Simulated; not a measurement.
# Lu2B2O7, revPBE: a self-consistent calculation at fixed positions

Program: an electronic-structure code (development build), plane waves with its own PAW datasets. The cell is a known structure type with other elements put in, then strained and with its atoms displaced. It was generated, and needn't be a real material.

## Input

Lengths are in Å, energies in eV and positions fractional. Keys for the starting density, mixing and convergence are left out.

```yaml
crystal:
  lattice:
    - [3.234546, 4.290628, 0.027244]
    - [3.225862, -4.283982, 0.025667]
    - [0.899017, 0.000139, -4.441696]
  atoms:
    - { symbol: Lu, position: [0.304834, 0.697258, 0.999711] }
    - { symbol: Lu, position: [0.685833, 0.30486, 0.011774] }
    - { symbol: B, position: [0.219303, 0.212278, 0.584291] }
    - { symbol: B, position: [0.784557, 0.781333, 0.408451] }
    - { symbol: O, position: [0.998014, 0.004289, 0.500233] }
    - { symbol: O, position: [0.385008, 0.381148, 0.286046] }
    - { symbol: O, position: [0.622285, 0.625633, 0.716701] }
    - { symbol: O, position: [0.388423, 0.089667, 0.777778] }
    - { symbol: O, position: [0.921442, 0.618826, 0.221921] }
    - { symbol: O, position: [0.606519, 0.908749, 0.222426] }
    - { symbol: O, position: [0.082163, 0.379274, 0.784771] }
kpoints:
  mp_grid: { grid: [4, 4, 4], shift: [0.0, 0.0, 0.0] }
magnetization:
  spin_polarized: false
scf:
  occupations: { method: tetrahedron }
  lower_state_search: "off"
hamiltonian:
  pseudopotentials: { kind: paw }
  xc: revpbe
basis:
  ecutwfc: 420
```

## Result

- Free energy: -33785.3991 eV per cell, -3071.3999 eV per atom (its zero depends on the PAW datasets)
- Valence electrons: 98
- k-points at the start of the run: 36
- Spin: not polarised

Electrons near each atom are the smooth valence density's integral over a sphere (radii in Å: Lu 1.40, B 1.15, O 0.95). The spheres may overlap, only waves up to 11 Å⁻¹ are summed, and the values aren't ionic charges.

| Atom | Electrons |
|---|---|
| Lu 1 | 23.33 |
| Lu 2 | 23.32 |
| B 3 | 4.05 |
| B 4 | 3.98 |
| O 5 | 5.76 |
| O 6 | 5.77 |
| O 7 | 5.74 |
| O 8 | 5.80 |
| O 9 | 5.80 |
| O 10 | 5.79 |
| O 11 | 5.73 |

Long-wave Fourier components of the smooth valence density, as its integral over the cell times exp(-iG·r), in electrons:

| h k l | d, Å | Re | Im |
|---|---|---|---|
| 1 0 0 | 5.104 | -16.2 | -0.46 |
| 0 1 0 | 5.094 | -14.5 | 0.13 |
| 0 0 1 | 4.449 | 34.2 | -1.57 |
| 1 -1 0 | 4.287 | -17.8 | -1.01 |
| 1 0 1 | 3.641 | -10.1 | 0.06 |
| 0 1 1 | 3.638 | -11.1 | 0.91 |
| 1 1 0 | 3.171 | 19.9 | 0.56 |
| 1 0 -1 | 3.125 | -22.5 | -1.16 |
| 0 1 -1 | 3.122 | -20.0 | -0.52 |
| 1 -1 -1 | 3.088 | -34.9 | -2.00 |
| 1 -1 1 | 3.087 | -37.0 | 0.30 |
| 1 1 1 | 2.852 | 39.4 | -0.77 |
| 2 -1 0 | 2.608 | 24.8 | 2.01 |
| 1 -2 0 | 2.604 | 24.6 | 1.43 |

This state isn't known to be the ground state.
